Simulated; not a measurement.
# Mn2N6C6Na2, a composed functional: a self-consistent calculation at fixed positions

Program: an electronic-structure code (development build), plane waves with its own PAW datasets. The cell is strained, with displaced atoms. It was generated, and needn't be a real material.

## Input

Lengths are in Å, energies in eV and positions fractional. Keys for the starting density, mixing and convergence are left out.

```yaml
crystal:
  lattice:
    - [6.516177, -0.035197, -0.247967]
    - [-3.28857, 5.756622, 0.122426]
    - [-3.508829, 1.928862, 6.767156]
  atoms:
    - { symbol: Mn, position: [0.006277, 0.002711, 0.003241] }
    - { symbol: Mn, position: [0.499123, 0.495324, 0.497995] }
    - { symbol: "N", position: [0.431509, 0.272249, 0.307621] }
    - { symbol: "N", position: [0.724179, 0.850422, 0.3067] }
    - { symbol: "N", position: [0.148279, 0.564353, 0.309098] }
    - { symbol: "N", position: [0.569064, 0.727652, 0.69105] }
    - { symbol: "N", position: [0.275739, 0.148578, 0.689675] }
    - { symbol: "N", position: [0.858172, 0.437795, 0.693146] }
    - { symbol: C, position: [0.283903, 0.175089, 0.178173] }
    - { symbol: C, position: [0.817212, 0.924692, 0.182451] }
    - { symbol: C, position: [0.073807, 0.714153, 0.179982] }
    - { symbol: C, position: [0.705223, 0.813312, 0.818946] }
    - { symbol: C, position: [0.192331, 0.074557, 0.818179] }
    - { symbol: C, position: [0.93238, 0.285719, 0.824262] }
    - { symbol: Na, position: [0.192562, 0.798259, 0.587563] }
    - { symbol: Na, position: [0.810184, 0.196427, 0.416087] }
kpoints:
  mp_grid: { grid: [4, 3, 3], shift: [0.0, 0.0, 0.5] }
magnetization:
  spin_polarized: false
scf:
  occupations: { method: fermi_dirac, width: 0.0275 }
  lower_state_search: "off"
hamiltonian:
  pseudopotentials: { kind: paw }
  xc: { exchange: rpw86, correlation: vwn5 }
basis:
  ecutwfc: 420
```

## Result

- Free energy: -14845.3561 eV per cell, -927.8348 eV per atom (its zero depends on the PAW datasets)
- Energy extrapolated to zero smearing: -14845.3316 eV per cell
- Valence electrons: 102
- k-points at the start of the run: 19
- Spin: not polarised

Electrons near each atom are the smooth valence density's integral over a sphere (radii in Å: Mn 1.40, N 1.02, C 1.06, Na 1.40). The spheres may overlap, only waves up to 11 Å⁻¹ are summed, and the values aren't ionic charges.

| Atom | Electrons |
|---|---|
| Mn 1 | 15.86 |
| Mn 2 | 13.95 |
| N 3 | 5.32 |
| N 4 | 5.31 |
| N 5 | 5.39 |
| N 6 | 5.45 |
| N 7 | 5.35 |
| N 8 | 5.35 |
| C 9 | 4.63 |
| C 10 | 4.52 |
| C 11 | 4.67 |
| C 12 | 4.78 |
| C 13 | 4.56 |
| C 14 | 4.62 |
| Na 15 | 8.24 |
| Na 16 | 8.23 |

Long-wave Fourier components of the smooth valence density, as its integral over the cell times exp(-iG·r), in electrons:

| h k l | d, Å | Re | Im |
|---|---|---|---|
| 0 0 1 | 6.630 | -14.7 | -0.35 |
| 1 -1 -1 | 5.560 | 8.33 | 0.45 |
| 0 1 0 | 5.516 | 8.22 | -0.34 |
| 1 0 0 | 5.329 | 8.62 | -0.98 |
| 1 0 -1 | 5.043 | 22.5 | -0.18 |
| 0 1 1 | 4.968 | 23.0 | -0.30 |
| 1 -1 0 | 4.804 | 22.7 | -0.31 |
| 1 -1 -2 | 3.868 | 26.3 | -0.08 |
| 0 1 -1 | 3.760 | 26.2 | 0.43 |
| 1 0 1 | 3.613 | 25.1 | -0.64 |
| 1 0 -2 | 3.353 | 14.2 | 0.50 |
| 0 0 2 | 3.315 | 2.81 | -0.38 |
| 1 -2 -1 | 3.313 | 21.8 | -0.91 |
| 1 1 0 | 3.282 | 20.9 | -0.46 |

This state isn't known to be the ground state.
